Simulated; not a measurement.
# Pd10Ge6, r2SCAN: a self-consistent calculation at fixed positions

Program: an electronic-structure code (development build), plane waves with its own PAW datasets. The cell is a known structure type with other elements put in, at an estimated volume. It was generated, and needn't be a real material.

## Input

Lengths are in Å, energies in eV and positions fractional. Keys for the starting density, mixing and convergence are left out.

```yaml
crystal:
  lattice:
    - [10.564651, 0.0, 0.0]
    - [0.0, 5.368607, 0.0]
    - [0.0, 0.0, 4.063844]
  atoms:
    - { symbol: Pd, position: [0.23, 0.09, 0.0] }
    - { symbol: Pd, position: [0.77, 0.91, 0.0] }
    - { symbol: Pd, position: [0.73, 0.41, 0.0] }
    - { symbol: Pd, position: [0.27, 0.59, 0.0] }
    - { symbol: Ge, position: [0.15, 0.34, 0.5] }
    - { symbol: Ge, position: [0.85, 0.66, 0.5] }
    - { symbol: Ge, position: [0.65, 0.16, 0.5] }
    - { symbol: Ge, position: [0.35, 0.84, 0.5] }
    - { symbol: Pd, position: [0.0, 0.5, 0.0] }
    - { symbol: Pd, position: [0.5, 0.0, 0.0] }
    - { symbol: Pd, position: [0.39, 0.32, 0.5] }
    - { symbol: Pd, position: [0.61, 0.68, 0.5] }
    - { symbol: Pd, position: [0.89, 0.18, 0.5] }
    - { symbol: Pd, position: [0.11, 0.82, 0.5] }
    - { symbol: Ge, position: [0.0, 0.0, 0.0] }
    - { symbol: Ge, position: [0.5, 0.5, 0.0] }
kpoints:
  mp_grid: { grid: [2, 4, 5], shift: [0.5, 0.0, 0.5] }
magnetization:
  spin_polarized: false
scf:
  occupations: { method: fermi_dirac }
  lower_state_search: "off"
hamiltonian:
  pseudopotentials: { kind: paw }
  xc: r2scan
basis:
  ecutwfc: 500
```

## Result

- Free energy: -95680.0053 eV per cell, -5980.0003 eV per atom (its zero depends on the PAW datasets)
- Energy extrapolated to zero smearing: -95679.8897 eV per cell
- Valence electrons: 264
- k-points at the start of the run: 9
- Spin: not polarised

Electrons near each atom are the smooth valence density's integral over a sphere (radii in Å: Pd 1.40, Ge 1.40). The spheres may overlap, only waves up to 11 Å⁻¹ are summed, and the values aren't ionic charges.

| Atom | Electrons |
|---|---|
| Pd 1 | 17.59 |
| Pd 2 | 17.59 |
| Pd 3 | 17.59 |
| Pd 4 | 17.59 |
| Ge 5 | 13.11 |
| Ge 6 | 13.11 |
| Ge 7 | 13.11 |
| Ge 8 | 13.11 |
| Pd 9 | 17.39 |
| Pd 10 | 17.39 |
| Pd 11 | 17.59 |
| Pd 12 | 17.59 |
| Pd 13 | 17.59 |
| Pd 14 | 17.59 |
| Ge 15 | 13.37 |
| Ge 16 | 13.37 |

Long-wave Fourier components of the smooth valence density, as its integral over the cell times exp(-iG·r), in electrons:

| h k l | d, Å | Re | Im |
|---|---|---|---|
| 2 0 0 | 5.282 | -8.18 | 0.00 |
| 1 1 0 | 4.786 | 4.75 | 0.00 |
| 1 -1 0 | 4.786 | 4.75 | 0.00 |
| 0 0 1 | 4.064 | 5.96 | 0.00 |
| 2 1 0 | 3.765 | 6.27 | 0.00 |
| 2 -1 0 | 3.765 | -6.27 | 0.00 |
| 2 0 1 | 3.221 | 0.16 | 0.00 |
| 2 0 -1 | 3.221 | 0.16 | 0.00 |
| 1 1 1 | 3.098 | -2.55 | 0.00 |
| 1 1 -1 | 3.098 | -2.55 | 0.00 |
| 1 -1 1 | 3.098 | -2.55 | 0.00 |
| 1 -1 -1 | 3.098 | -2.55 | 0.00 |
| 3 1 0 | 2.945 | -8.36 | 0.00 |
| 3 -1 0 | 2.945 | -8.36 | 0.00 |

This state isn't known to be the ground state.
